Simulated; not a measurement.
# Si4Ag4, a composed functional: a self-consistent calculation at fixed positions

Program: an electronic-structure code (development build), plane waves with its own PAW datasets. The cell is disordered. It was generated, and needn't be a real material.

## Input

Lengths are in Å, energies in eV and positions fractional. Keys for the starting density, mixing and convergence are left out.

```yaml
crystal:
  lattice:
    - [5.855406, -0.654264, -0.739061]
    - [-0.293285, 5.357569, -0.52906]
    - [-0.446023, -0.432189, 5.531609]
  atoms:
    - { symbol: Si, position: [0.236506, 0.454635, 0.960476] }
    - { symbol: Si, position: [0.58083, 0.768316, 0.887391] }
    - { symbol: Si, position: [0.005881, 0.72861, 0.197241] }
    - { symbol: Si, position: [0.233545, 0.980819, 0.938733] }
    - { symbol: Ag, position: [0.901885, 0.204554, 0.169486] }
    - { symbol: Ag, position: [0.389783, 0.319058, 0.529999] }
    - { symbol: Ag, position: [0.5057, 0.812545, 0.367643] }
    - { symbol: Ag, position: [0.893105, 0.588648, 0.623464] }
kpoints:
  mp_grid: { grid: [3, 4, 4], shift: [0.0, 0.0, 0.0] }
magnetization:
  spin_polarized: false
scf:
  occupations: { method: tetrahedron }
  lower_state_search: "off"
hamiltonian:
  pseudopotentials: { kind: paw }
  xc: { exchange: { slater: 0.15, b88: 0.85 }, correlation: pbe }
basis:
  ecutwfc: 420
```

## Result

- Free energy: -32837.1007 eV per cell, -4104.6376 eV per atom (its zero depends on the PAW datasets)
- Valence electrons: 92
- k-points at the start of the run: 26
- Spin: not polarised

Electrons near each atom are the smooth valence density's integral over a sphere (radii in Å: Si 1.40, Ag 1.40). The spheres may overlap, only waves up to 11 Å⁻¹ are summed, and the values aren't ionic charges.

| Atom | Electrons |
|---|---|
| Si 1 | 3.22 |
| Si 2 | 3.12 |
| Si 3 | 3.10 |
| Si 4 | 3.11 |
| Ag 5 | 17.99 |
| Ag 6 | 17.92 |
| Ag 7 | 17.98 |
| Ag 8 | 18.00 |

Long-wave Fourier components of the smooth valence density, as its integral over the cell times exp(-iG·r), in electrons:

| h k l | d, Å | Re | Im |
|---|---|---|---|
| 1 0 0 | 5.719 | -1.99 | 5.74 |
| 0 0 1 | 5.343 | -23.3 | -11.1 |
| 0 1 0 | 5.216 | -9.89 | -2.09 |
| 1 0 -1 | 4.436 | 15.3 | -0.03 |
| 1 -1 0 | 4.280 | -0.84 | 7.67 |
| 0 1 -1 | 4.188 | 18.5 | 10.7 |
| 1 1 0 | 3.533 | -13.5 | -9.22 |
| 1 0 1 | 3.527 | 20.8 | 7.60 |
| 1 1 -1 | 3.418 | 37.2 | 7.78 |
| 0 1 1 | 3.399 | 7.88 | -22.5 |
| 1 -1 -1 | 3.341 | -35.9 | 5.98 |
| 1 -1 1 | 3.341 | 21.5 | 20.1 |
| 2 0 0 | 2.859 | 20.8 | 33.2 |
| 2 0 -1 | 2.797 | -10.4 | -3.71 |

This state isn't known to be the ground state.
